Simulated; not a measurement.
# Nb2MnBa3O9, r2SCAN: a self-consistent calculation at fixed positions

Program: an electronic-structure code (development build), plane waves with its own PAW datasets. The cell is strained, with displaced atoms. It was generated, and needn't be a real material.

## Input

Lengths are in Å, energies in eV and positions fractional. Keys for the starting density, mixing and convergence are left out.

```yaml
crystal:
  lattice:
    - [2.82411, 4.986736, -0.042613]
    - [-2.901203, 5.031251, 0.037756]
    - [-0.098775, -0.003446, 7.21025]
  atoms:
    - { symbol: Nb, position: [0.317559, 0.341343, 0.154118] }
    - { symbol: Nb, position: [0.662457, 0.673614, 0.848379] }
    - { symbol: Mn, position: [0.001776, 0.007336, 0.494498] }
    - { symbol: Ba, position: [0.046658, 0.923799, 0.053878] }
    - { symbol: Ba, position: [0.315333, 0.384135, 0.680167] }
    - { symbol: Ba, position: [0.666099, 0.684393, 0.335787] }
    - { symbol: O, position: [0.49789, 0.513148, 0.993673] }
    - { symbol: O, position: [0.020923, 0.48035, 0.966293] }
    - { symbol: O, position: [0.487699, 0.019886, 0.010055] }
    - { symbol: O, position: [0.16834, 0.171848, 0.330598] }
    - { symbol: O, position: [0.678698, 0.150406, 0.304708] }
    - { symbol: O, position: [0.158547, 0.662658, 0.291012] }
    - { symbol: O, position: [0.356028, 0.832891, 0.712138] }
    - { symbol: O, position: [0.823379, 0.841583, 0.651846] }
    - { symbol: O, position: [0.798379, 0.345205, 0.67135] }
kpoints:
  mp_grid: { grid: [4, 4, 3], shift: [0.5, 0.5, 0.5] }
magnetization:
  spin_polarized: false
scf:
  occupations: { method: fermi_dirac }
  lower_state_search: "off"
hamiltonian:
  pseudopotentials: { kind: paw }
  xc: r2scan
basis:
  ecutwfc: 500
```

## Result

- Free energy: -36057.5202 eV per cell, -2403.8347 eV per atom (its zero depends on the PAW datasets)
- Energy extrapolated to zero smearing: -36057.4183 eV per cell
- Valence electrons: 125
- k-points at the start of the run: 24
- Spin: not polarised

Electrons near each atom are the smooth valence density's integral over a sphere (radii in Å: Nb 1.40, Mn 1.40, Ba 1.40, O 0.95). The spheres may overlap, only waves up to 11 Å⁻¹ are summed, and the values aren't ionic charges.

| Atom | Electrons |
|---|---|
| Nb 1 | 12.07 |
| Nb 2 | 12.21 |
| Mn 3 | 14.41 |
| Ba 4 | 7.66 |
| Ba 5 | 7.42 |
| Ba 6 | 7.39 |
| O 7 | 5.83 |
| O 8 | 5.87 |
| O 9 | 5.81 |
| O 10 | 5.71 |
| O 11 | 5.70 |
| O 12 | 5.86 |
| O 13 | 5.81 |
| O 14 | 5.66 |
| O 15 | 5.65 |

Long-wave Fourier components of the smooth valence density, as its integral over the cell times exp(-iG·r), in electrons:

| h k l | d, Å | Re | Im |
|---|---|---|---|
| 0 0 1 | 7.208 | 2.51 | -2.35 |
| 1 1 0 | 5.008 | 2.35 | 1.67 |
| 0 1 0 | 5.003 | 1.56 | 3.66 |
| 1 0 0 | 4.936 | 2.60 | -2.61 |
| 0 1 1 | 4.156 | -28.9 | -2.65 |
| 1 0 -1 | 4.120 | -4.77 | -1.48 |
| 1 1 -1 | 4.116 | -29.2 | 2.09 |
| 1 1 1 | 4.111 | -1.59 | 0.49 |
| 0 1 -1 | 4.065 | -5.18 | 7.34 |
| 1 0 1 | 4.027 | -29.7 | -9.32 |
| 0 0 2 | 3.604 | -0.93 | -1.09 |
| 0 1 2 | 2.958 | 2.61 | -2.55 |
| 1 0 -2 | 2.946 | 18.4 | 1.04 |
| 1 1 -2 | 2.927 | -4.82 | 2.41 |

This state isn't known to be the ground state.
